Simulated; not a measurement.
# Fe2O4H2, PBE +U: a self-consistent calculation at fixed positions

Program: an electronic-structure code (development build), plane waves with its own PAW datasets. The cell is strained, with displaced atoms. It was generated, and needn't be a real material.

## Input

Lengths are in Å, energies in eV and positions fractional. Keys for the starting density, mixing and convergence are left out.

```yaml
crystal:
  lattice:
    - [-3.746648, -0.070802, -0.045547]
    - [0.036014, 0.041979, 2.954466]
    - [0.131437, 6.331904, 1.562288]
  atoms:
    - { symbol: Fe, position: [0.74832, 0.156416, 0.617075] }
    - { symbol: Fe, position: [0.267977, 0.802259, 0.382272] }
    - { symbol: O, position: [0.729253, 0.888657, 0.36567] }
    - { symbol: O, position: [0.243721, 0.169738, 0.614438] }
    - { symbol: O, position: [0.72853, 0.570847, 0.840214] }
    - { symbol: O, position: [0.226238, 0.421278, 0.151309] }
    - { symbol: H, position: [0.995028, 0.002415, 0.990568] }
    - { symbol: H, position: [0.517238, 0.00202, 0.015626] }
kpoints:
  mp_grid: { grid: [5, 6, 3], shift: [0.0, 0.0, 0.0] }
magnetization:
  spin_polarized: true
scf:
  occupations: { method: fermi_dirac }
hamiltonian:
  pseudopotentials: { kind: paw }
  xc: pbe
  hubbard:
    projectors: all-electron-ortho-atomic
    sites: [{ species: Fe, l: d, u_eff: 5.78 }]
    double_counting: amf
basis:
  ecutwfc: 420
```

## Result

- Free energy: -11258.9349 eV per cell, -1407.3669 eV per atom (its zero depends on the PAW datasets)
- Energy extrapolated to zero smearing: -11258.9250 eV per cell
- Valence electrons: 58
- k-points at the start of the run: 46
- Spin: collinear
- Total spin moment of the cell: about 0.0 μB

Electrons near each atom are the smooth valence density's integral over a sphere (radii in Å: Fe 1.40, O 0.95, H 0.66). The spheres may overlap, only waves up to 11 Å⁻¹ are summed, and the values aren't ionic charges. The spin moments are the program's own, from other spheres that don't overlap.

| Atom | Electrons | Spin moment, μB |
|---|---|---|
| Fe 1 | 16.27 | 0.70 |
| Fe 2 | 16.33 | -0.66 |
| O 3 | 5.75 | -0.07 |
| O 4 | 5.75 | 0.03 |
| O 5 | 5.49 | 0.06 |
| O 6 | 5.46 | -0.05 |
| H 7 | 0.33 | 0.01 |
| H 8 | 0.33 | 0.00 |

Long-wave Fourier components of the smooth valence density, as its integral over the cell times exp(-iG·r), in electrons:

| h k l | d, Å | Re | Im |
|---|---|---|---|
| 0 0 1 | 6.306 | -21.4 | -0.41 |
| 1 0 0 | 3.744 | -1.94 | 0.10 |
| 1 0 -1 | 3.272 | 18.1 | -0.14 |
| 1 0 1 | 3.169 | -15.1 | 0.60 |
| 0 0 2 | 3.153 | -0.17 | -0.18 |
| 0 1 1 | 2.893 | 0.00 | 0.29 |
| 0 1 0 | 2.858 | 8.06 | 0.05 |
| 1 0 -2 | 2.456 | -5.25 | 1.35 |
| 0 1 2 | 2.448 | -22.3 | -2.01 |
| 0 1 -1 | 2.386 | -25.3 | -0.50 |
| 1 0 2 | 2.370 | 5.33 | -3.63 |
| 1 -1 -1 | 2.325 | 7.05 | -5.10 |
| 1 -1 0 | 2.288 | -8.87 | 4.99 |
| 1 1 0 | 2.256 | 7.35 | 1.29 |

This state isn't known to be the ground state.
